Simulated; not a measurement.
# Cd2Se4O10, PBEsol: a self-consistent calculation at fixed positions

Program: an electronic-structure code (development build), plane waves with its own PAW datasets. The cell is a known structure type with other elements put in, at an estimated volume, with no exact symmetry. It was generated, and needn't be a real material.

## Input

Lengths are in Å, energies in eV and positions fractional. Keys for the starting density, mixing and convergence are left out.

```yaml
crystal:
  lattice:
    - [3.80284397, 5.68800755, -0.18166399]
    - [4.32287894, -6.05665804, -0.38031223]
    - [3.35824656, -0.22775233, -5.73656828]
  atoms:
    - { symbol: Cd, position: [0.61171, 0.437732, 0.745688] }
    - { symbol: Cd, position: [0.408262, 0.596028, 0.25268] }
    - { symbol: Se, position: [0.291172, 0.004782, 0.399065] }
    - { symbol: Se, position: [0.996374, 0.722741, 0.097546] }
    - { symbol: Se, position: [0.720243, 0.987863, 0.610885] }
    - { symbol: Se, position: [0.017221, 0.300746, 0.861295] }
    - { symbol: O, position: [0.476317, 0.926685, 0.257592] }
    - { symbol: O, position: [0.076559, 0.529856, 0.23128] }
    - { symbol: O, position: [0.525737, 0.104695, 0.711021] }
    - { symbol: O, position: [0.923745, 0.484076, 0.749539] }
    - { symbol: O, position: [0.433401, 0.295092, 0.182953] }
    - { symbol: O, position: [0.745113, 0.602384, 0.312989] }
    - { symbol: O, position: [0.599561, 0.720853, 0.839946] }
    - { symbol: O, position: [0.255394, 0.394319, 0.675735] }
    - { symbol: O, position: [0.063399, 0.897159, 0.260921] }
    - { symbol: O, position: [0.898654, 0.079607, 0.74864] }
kpoints:
  mp_grid: { grid: [3, 3, 4], shift: [0.0, 0.5, 0.0] }
magnetization:
  spin_polarized: false
scf:
  occupations: { method: fermi_dirac }
  lower_state_search: "off"
hamiltonian:
  pseudopotentials: { kind: paw }
  xc: pbesol
basis:
  ecutwfc: 420
```

## Result

- Free energy: -43657.8566 eV per cell, -2728.6160 eV per atom (its zero depends on the PAW datasets)
- Energy extrapolated to zero smearing: -43657.8565 eV per cell
- Valence electrons: 164
- k-points at the start of the run: 19
- Spin: not polarised

Electrons near each atom are the smooth valence density's integral over a sphere (radii in Å: Cd 1.40, Se 1.40, O 0.95). The spheres may overlap, only waves up to 11 Å⁻¹ are summed, and the values aren't ionic charges.

| Atom | Electrons |
|---|---|
| Cd 1 | 18.57 |
| Cd 2 | 18.55 |
| Se 3 | 15.60 |
| Se 4 | 16.55 |
| Se 5 | 15.87 |
| Se 6 | 17.11 |
| O 7 | 5.61 |
| O 8 | 5.65 |
| O 9 | 5.48 |
| O 10 | 5.72 |
| O 11 | 5.59 |
| O 12 | 5.87 |
| O 13 | 5.69 |
| O 14 | 6.08 |
| O 15 | 5.52 |
| O 16 | 5.64 |

Long-wave Fourier components of the smooth valence density, as its integral over the cell times exp(-iG·r), in electrons:

| h k l | d, Å | Re | Im |
|---|---|---|---|
| 0 1 0 | 5.987 | -13.3 | 4.68 |
| 1 -1 0 | 5.853 | 4.05 | -1.01 |
| 0 1 1 | 5.786 | 18.1 | 1.27 |
| 1 0 0 | 5.680 | -8.02 | 3.05 |
| 0 0 1 | 5.490 | -3.07 | 2.48 |
| 1 0 1 | 5.384 | -20.0 | 4.88 |
| 1 -1 -1 | 4.054 | 19.3 | -2.05 |
| 1 1 1 | 4.053 | 6.91 | -1.83 |
| 1 -1 1 | 3.956 | -17.0 | 0.64 |
| 0 2 1 | 3.485 | -61.5 | 5.01 |
| 1 -2 0 | 3.468 | -22.5 | -1.74 |
| 1 -2 -1 | 3.458 | 25.2 | 2.93 |
| 1 1 0 | 3.360 | 1.41 | -0.62 |
| 0 1 -1 | 3.292 | -56.1 | 5.25 |

This state isn't known to be the ground state.
